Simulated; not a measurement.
# Sc2Si2Sm2, a composed functional: a self-consistent calculation at fixed positions

Program: an electronic-structure code (development build), plane waves with its own PAW datasets. The cell is strained, with displaced atoms. It was generated, and needn't be a real material.

## Input

Lengths are in Å, energies in eV and positions fractional. Keys for the starting density, mixing and convergence are left out.

```yaml
crystal:
  lattice:
    - [0.077165, 4.319528, -0.158459]
    - [4.335986, 0.077165, -0.06042]
    - [2.317049, 2.488079, -7.765682]
  atoms:
    - { symbol: Sc, position: [0.499274, 0.104789, 0.984784] }
    - { symbol: Sc, position: [0.993874, 0.497528, 0.039874] }
    - { symbol: Si, position: [0.09183, 0.076871, 0.761362] }
    - { symbol: Si, position: [0.87094, 0.862685, 0.259486] }
    - { symbol: Sm, position: [0.315602, 0.261414, 0.34372] }
    - { symbol: Sm, position: [0.72097, 0.620811, 0.616071] }
kpoints:
  mp_grid: { grid: [5, 4, 3], shift: [0.5, 0.0, 0.5] }
magnetization:
  spin_polarized: false
scf:
  occupations: { method: fermi_dirac }
  lower_state_search: "off"
hamiltonian:
  pseudopotentials: { kind: paw }
  xc: { exchange: { slater: 0.68, pbe: 0.32 }, correlation: pbesol }
basis:
  ecutwfc: 420
```

## Result

- Free energy: -21548.2078 eV per cell, -3591.3680 eV per atom (its zero depends on the PAW datasets)
- Energy extrapolated to zero smearing: -21547.3837 eV per cell
- Valence electrons: 62
- k-points at the start of the run: 31
- Spin: not polarised

Electrons near each atom are the smooth valence density's integral over a sphere (radii in Å: Sc 1.40, Si 1.40, Sm 1.40). The spheres may overlap, only waves up to 11 Å⁻¹ are summed, and the values aren't ionic charges.

| Atom | Electrons |
|---|---|
| Sc 1 | 9.64 |
| Sc 2 | 9.66 |
| Si 3 | 3.18 |
| Si 4 | 3.38 |
| Sm 5 | 13.75 |
| Sm 6 | 13.72 |

Long-wave Fourier components of the smooth valence density, as its integral over the cell times exp(-iG·r), in electrons:

| h k l | d, Å | Re | Im |
|---|---|---|---|
| 0 0 1 | 7.638 | 0.96 | -3.89 |
| 1 0 1 | 4.229 | -9.35 | -2.49 |
| 0 1 1 | 4.197 | -6.32 | -6.38 |
| 0 1 0 | 4.140 | -7.30 | -7.81 |
| 1 0 0 | 4.069 | -3.29 | 1.42 |
| 0 0 2 | 3.819 | 7.36 | -2.43 |
| 1 0 2 | 3.416 | 16.0 | -1.79 |
| 0 1 2 | 3.344 | 12.5 | 10.7 |
| 0 1 -1 | 3.258 | 14.2 | -2.46 |
| 1 0 -1 | 3.176 | 14.3 | -1.82 |
| 1 1 1 | 3.108 | 6.95 | 11.9 |
| 1 -1 0 | 3.004 | 6.04 | -12.1 |
| 1 1 2 | 2.955 | -19.9 | 0.73 |
| 1 -1 1 | 2.828 | -18.3 | 0.24 |

This state isn't known to be the ground state.
